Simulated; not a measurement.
# SrCrF6, PBEsol +U with spin-orbit coupling: a self-consistent calculation at fixed positions

Program: an electronic-structure code (development build), plane waves with its own PAW datasets. The cell is a known structure type with other elements put in, at an estimated volume. It was generated, and needn't be a real material.

## Input

Lengths are in Å, energies in eV and positions fractional. Keys for the starting density, mixing and convergence are left out.

```yaml
crystal:
  lattice:
    - [3.53500745, 2.04093935, 2.21741972]
    - [-3.53500745, 2.04093935, 2.21741972]
    - [0.0, -4.08187969, 2.21741972]
  atoms:
    - { symbol: Sr, position: [0.5, 0.5, 0.5] }
    - { symbol: Cr, position: [0.0, 0.0, 0.0], spin: 3, spin_axis: [-0.4168, 0.56946, -0.70852] }
    - { symbol: F, position: [0.276, 0.916, 0.276] }
    - { symbol: F, position: [0.276, 0.276, 0.916] }
    - { symbol: F, position: [0.916, 0.276, 0.276] }
    - { symbol: F, position: [0.724, 0.084, 0.724] }
    - { symbol: F, position: [0.084, 0.724, 0.724] }
    - { symbol: F, position: [0.724, 0.724, 0.084] }
kpoints:
  mp_grid: { grid: [4, 4, 4], shift: [0.0, 0.0, 0.0] }
magnetization:
  noncollinear: true
  spin_orbit: true
scf:
  occupations: { method: fermi_dirac, width: 0.0117 }
hamiltonian:
  pseudopotentials: { kind: paw_fr }
  xc: pbesol
  hubbard:
    projectors: all-electron-ortho-atomic
    sites: [{ species: Cr, l: d, u_eff: 2.89 }]
basis:
  ecutwfc: 420
```

## Result

- Free energy: -11649.9480 eV per cell, -1456.2435 eV per atom (its zero depends on the PAW datasets)
- Energy extrapolated to zero smearing: -11649.9480 eV per cell
- Valence electrons: 66
- k-points at the start of the run: 36
- Spin: spinor wavefunctions
- Total spin moment of the cell: about (0.0, 0.0, -2.0) μB

Electrons near each atom are the smooth valence density's integral over a sphere (radii in Å: Sr 1.40, Cr 1.40, F 0.96). The spheres may overlap, only waves up to 11 Å⁻¹ are summed, and the values aren't ionic charges. The spin moments are the program's own, under a smooth weight round each atom that overlaps its neighbours', so an atom can show some of a neighbour's spin and they needn't add up to the total.

| Atom | Electrons | Spin moment (x, y, z), μB |
|---|---|---|
| Sr 1 | 7.96 | 0.00, 0.00, 0.00 |
| Cr 2 | 15.73 | -0.01, 0.01, -1.79 |
| F 3 | 6.73 | 0.00, 0.00, -0.16 |
| F 4 | 6.73 | 0.00, 0.00, -0.16 |
| F 5 | 6.73 | 0.00, 0.00, -0.16 |
| F 6 | 6.73 | 0.00, 0.00, -0.16 |
| F 7 | 6.73 | 0.00, 0.00, -0.16 |
| F 8 | 6.73 | 0.00, 0.00, -0.16 |

Eigenvalues of the Hubbard occupation matrices (spin and orbital together):

- Cr 2 3d: 0.16 0.18 0.18 0.29 0.29 0.31 0.35 0.35 0.97 0.98

Long-wave Fourier components of the smooth valence density, as its integral over the cell times exp(-iG·r), in electrons:

| h k l | d, Å | Re | Im |
|---|---|---|---|
| 0 0 1 | 4.505 | 11.3 | 0.00 |
| 0 1 0 | 4.505 | 11.3 | 0.00 |
| 1 0 0 | 4.505 | 11.3 | 0.00 |
| 0 1 -1 | 3.535 | 12.2 | 0.00 |
| 1 0 -1 | 3.535 | 12.2 | 0.00 |
| 1 -1 0 | 3.535 | 12.2 | 0.00 |
| 1 1 0 | 2.923 | 10.9 | 0.00 |
| 0 1 1 | 2.923 | 10.9 | 0.00 |
| 1 0 1 | 2.923 | 10.9 | 0.00 |
| 1 1 -1 | 2.781 | 15.6 | 0.00 |
| 1 -1 1 | 2.781 | 15.6 | 0.00 |
| 1 -1 -1 | 2.781 | 15.6 | 0.00 |
| 0 0 2 | 2.252 | -2.20 | 0.00 |
| 0 2 0 | 2.252 | -2.20 | 0.00 |

This state isn't known to be the ground state.
